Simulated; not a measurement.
# Ge3Pd, r2SCAN: a self-consistent calculation at fixed positions

Program: an electronic-structure code (development build), plane waves with its own PAW datasets. The cell is a known structure type with other elements put in, then strained and with its atoms displaced. It was generated, and needn't be a real material.

## Input

Lengths are in Å, energies in eV and positions fractional. Keys for the starting density, mixing and convergence are left out.

```yaml
crystal:
  lattice:
    - [-2.65425, 2.694161, 2.793349]
    - [2.594422, -2.566993, 2.606353]
    - [2.765924, 2.678666, -2.666181]
  atoms:
    - { symbol: Ge, position: [0.010604, 0.414842, 0.477409] }
    - { symbol: Ge, position: [0.465119, 0.020253, 0.452471] }
    - { symbol: Ge, position: [0.570331, 0.525845, 0.04187] }
    - { symbol: Pd, position: [0.022189, 0.047054, 0.040661] }
kpoints:
  mp_grid: { grid: [5, 5, 5], shift: [0.0, 0.5, 0.5] }
magnetization:
  spin_polarized: false
scf:
  occupations: { method: gaussian, width: 0.2256 }
  lower_state_search: "off"
hamiltonian:
  pseudopotentials: { kind: paw }
  xc: r2scan
basis:
  ecutwfc: 500
```

## Result

- Free energy: -19893.3787 eV per cell, -4973.3447 eV per atom (its zero depends on the PAW datasets)
- Energy extrapolated to zero smearing: -19893.3628 eV per cell
- Valence electrons: 60
- k-points at the start of the run: 63
- Spin: not polarised

Electrons near each atom are the smooth valence density's integral over a sphere (radii in Å: Ge 1.40, Pd 1.40). The spheres may overlap, only waves up to 11 Å⁻¹ are summed, and the values aren't ionic charges.

| Atom | Electrons |
|---|---|
| Ge 1 | 13.13 |
| Ge 2 | 12.94 |
| Ge 3 | 12.82 |
| Pd 4 | 17.47 |

Long-wave Fourier components of the smooth valence density, as its integral over the cell times exp(-iG·r), in electrons:

| h k l | d, Å | Re | Im |
|---|---|---|---|
| 1 0 0 | 3.898 | 3.95 | -0.37 |
| 0 0 1 | 3.873 | 2.55 | -11.2 |
| 1 0 -1 | 3.846 | 3.05 | 4.98 |
| 0 1 0 | 3.756 | 3.66 | -9.08 |
| 0 1 -1 | 3.716 | 2.89 | 7.00 |
| 1 -1 0 | 3.712 | 4.59 | 1.56 |
| 1 1 -1 | 2.697 | 36.3 | -3.82 |
| 1 -1 1 | 2.682 | 33.5 | -4.40 |
| 1 -1 -1 | 2.678 | 34.3 | -1.47 |
| 1 0 1 | 2.251 | 0.97 | 4.99 |
| 2 0 -1 | 2.235 | -0.36 | -3.73 |
| 1 1 0 | 2.232 | -0.63 | -12.5 |
| 0 1 1 | 2.221 | -1.53 | 2.29 |
| 1 0 -2 | 2.221 | 0.20 | 2.81 |

This state isn't known to be the ground state.
